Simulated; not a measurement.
# Lu2Si2Au2, r2SCAN: a self-consistent calculation at fixed positions

Program: an electronic-structure code (development build), plane waves with its own PAW datasets. The cell is strained, with displaced atoms. It was generated, and needn't be a real material.

## Input

Lengths are in Å, energies in eV and positions fractional. Keys for the starting density, mixing and convergence are left out.

```yaml
crystal:
  lattice:
    - [2.154995, 3.704184, -0.03573]
    - [-2.155437, 3.704439, -0.031666]
    - [-0.006812, -0.065211, 7.201512]
  atoms:
    - { symbol: Lu, position: [0.979054, 0.998666, 0.000666] }
    - { symbol: Lu, position: [0.995011, 0.997923, 0.501306] }
    - { symbol: Si, position: [0.331965, 0.350645, 0.301137] }
    - { symbol: Si, position: [0.331412, 0.331853, 0.698116] }
    - { symbol: Au, position: [0.673972, 0.6716, 0.214801] }
    - { symbol: Au, position: [0.674963, 0.661456, 0.786057] }
kpoints:
  mp_grid: { grid: [5, 5, 3], shift: [0.0, 0.5, 0.5] }
magnetization:
  spin_polarized: false
scf:
  occupations: { method: fermi_dirac }
  lower_state_search: "off"
hamiltonian:
  pseudopotentials: { kind: paw }
  xc: r2scan
basis:
  ecutwfc: 500
```

## Result

- Free energy: -57097.4056 eV per cell, -9516.2343 eV per atom (its zero depends on the PAW datasets)
- Energy extrapolated to zero smearing: -57097.3928 eV per cell
- Valence electrons: 96
- k-points at the start of the run: 38
- Spin: not polarised

Electrons near each atom are the smooth valence density's integral over a sphere (radii in Å: Lu 1.40, Si 1.40, Au 1.40). The spheres may overlap, only waves up to 11 Å⁻¹ are summed, and the values aren't ionic charges.

| Atom | Electrons |
|---|---|
| Lu 1 | 22.87 |
| Lu 2 | 22.94 |
| Si 3 | 3.48 |
| Si 4 | 3.48 |
| Au 5 | 18.12 |
| Au 6 | 18.12 |

Long-wave Fourier components of the smooth valence density, as the integral over the cell of the density times exp(-iG·r), in electrons:

| h k l | d, Å | Re | Im |
|---|---|---|---|
| 0 0 1 | 7.201 | 5.64 | 0.07 |
| 0 1 0 | 3.726 | 22.6 | 21.3 |
| 1 0 0 | 3.725 | 23.8 | 24.6 |
| 1 1 0 | 3.704 | 21.5 | -16.5 |
| 0 0 2 | 3.600 | 10.9 | -0.35 |
| 1 0 -1 | 3.323 | -2.27 | 7.53 |
| 0 1 -1 | 3.319 | -2.85 | 6.08 |
| 1 1 -1 | 3.318 | -3.28 | -4.41 |
| 0 1 1 | 3.299 | -1.84 | 5.11 |
| 1 0 1 | 3.294 | -2.29 | 7.79 |
| 1 1 1 | 3.270 | -2.34 | -3.27 |
| 1 1 -2 | 2.605 | 41.3 | 17.5 |
| 1 0 -2 | 2.603 | 40.1 | -12.4 |
| 0 1 -2 | 2.599 | 40.9 | -13.9 |

This state isn't known to be the ground state.
